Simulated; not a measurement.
# Hf4As4, r2SCAN: a self-consistent calculation at fixed positions

Program: an electronic-structure code (development build), plane waves with its own PAW datasets. The cell is a known structure type with other elements put in, at an estimated volume. It was generated, and needn't be a real material.

## Input

Lengths are in Å, energies in eV and positions fractional. Keys for the starting density, mixing and convergence are left out.

```yaml
crystal:
  lattice:
    - [1.969547, 3.411354, 0.0]
    - [-1.969547, 3.411354, 0.0]
    - [0.0, 0.0, 13.323951]
  atoms:
    - { symbol: Hf, position: [0.33333, 0.33334, 0.117] }
    - { symbol: Hf, position: [0.66666, 0.66667, 0.617] }
    - { symbol: Hf, position: [0.33333, 0.33334, 0.383] }
    - { symbol: Hf, position: [0.66667, 0.66667, 0.883] }
    - { symbol: As, position: [0.0, 0.0, 0.0] }
    - { symbol: As, position: [0.0, 0.0, 0.5] }
    - { symbol: As, position: [0.66667, 0.66666, 0.25] }
    - { symbol: As, position: [0.33334, 0.33333, 0.75] }
kpoints:
  mp_grid: { grid: [5, 5, 2], shift: [0.0, 0.0, 0.0] }
magnetization:
  spin_polarized: false
scf:
  occupations: { method: cold, width: 0.0159 }
  lower_state_search: "off"
hamiltonian:
  pseudopotentials: { kind: paw }
  xc: r2scan
basis:
  ecutwfc: 500
```

## Result

- Free energy: -82398.7873 eV per cell, -10299.8484 eV per atom (its zero depends on the PAW datasets)
- Energy extrapolated to zero smearing: -82398.7872 eV per cell
- Valence electrons: 164
- k-points at the start of the run: 10
- Spin: not polarised

Electrons near each atom are the smooth valence density's integral over a sphere (radii in Å: Hf 1.40, As 1.40). The spheres may overlap, only waves up to 11 Å⁻¹ are summed, and the values aren't ionic charges.

| Atom | Electrons |
|---|---|
| Hf 1 | 23.77 |
| Hf 2 | 23.77 |
| Hf 3 | 23.77 |
| Hf 4 | 23.77 |
| As 5 | 14.41 |
| As 6 | 14.41 |
| As 7 | 14.19 |
| As 8 | 14.19 |

Long-wave Fourier components of the smooth valence density, as its integral over the cell times exp(-iG·r), in electrons:

| h k l | d, Å | Re | Im |
|---|---|---|---|
| 0 0 2 | 6.662 | 9.39 | 0.00 |
| 0 1 0 | 3.411 | -26.4 | 0.00 |
| 1 1 0 | 3.411 | -26.4 | 0.00 |
| 1 0 0 | 3.411 | -26.4 | 0.00 |
| 0 0 4 | 3.331 | -29.0 | 0.00 |
| 0 1 1 | 3.305 | -24.1 | 0.00 |
| 0 1 -1 | 3.305 | 24.1 | 0.00 |
| 1 1 1 | 3.305 | 24.1 | 0.00 |
| 1 1 -1 | 3.305 | -24.1 | 0.00 |
| 1 0 1 | 3.305 | -24.1 | 0.00 |
| 1 0 -1 | 3.305 | 24.1 | 0.00 |
| 0 1 2 | 3.036 | 27.0 | 0.00 |
| 0 1 -2 | 3.036 | 27.0 | 0.00 |
| 1 1 2 | 3.036 | 27.0 | 0.00 |

This state isn't known to be the ground state.
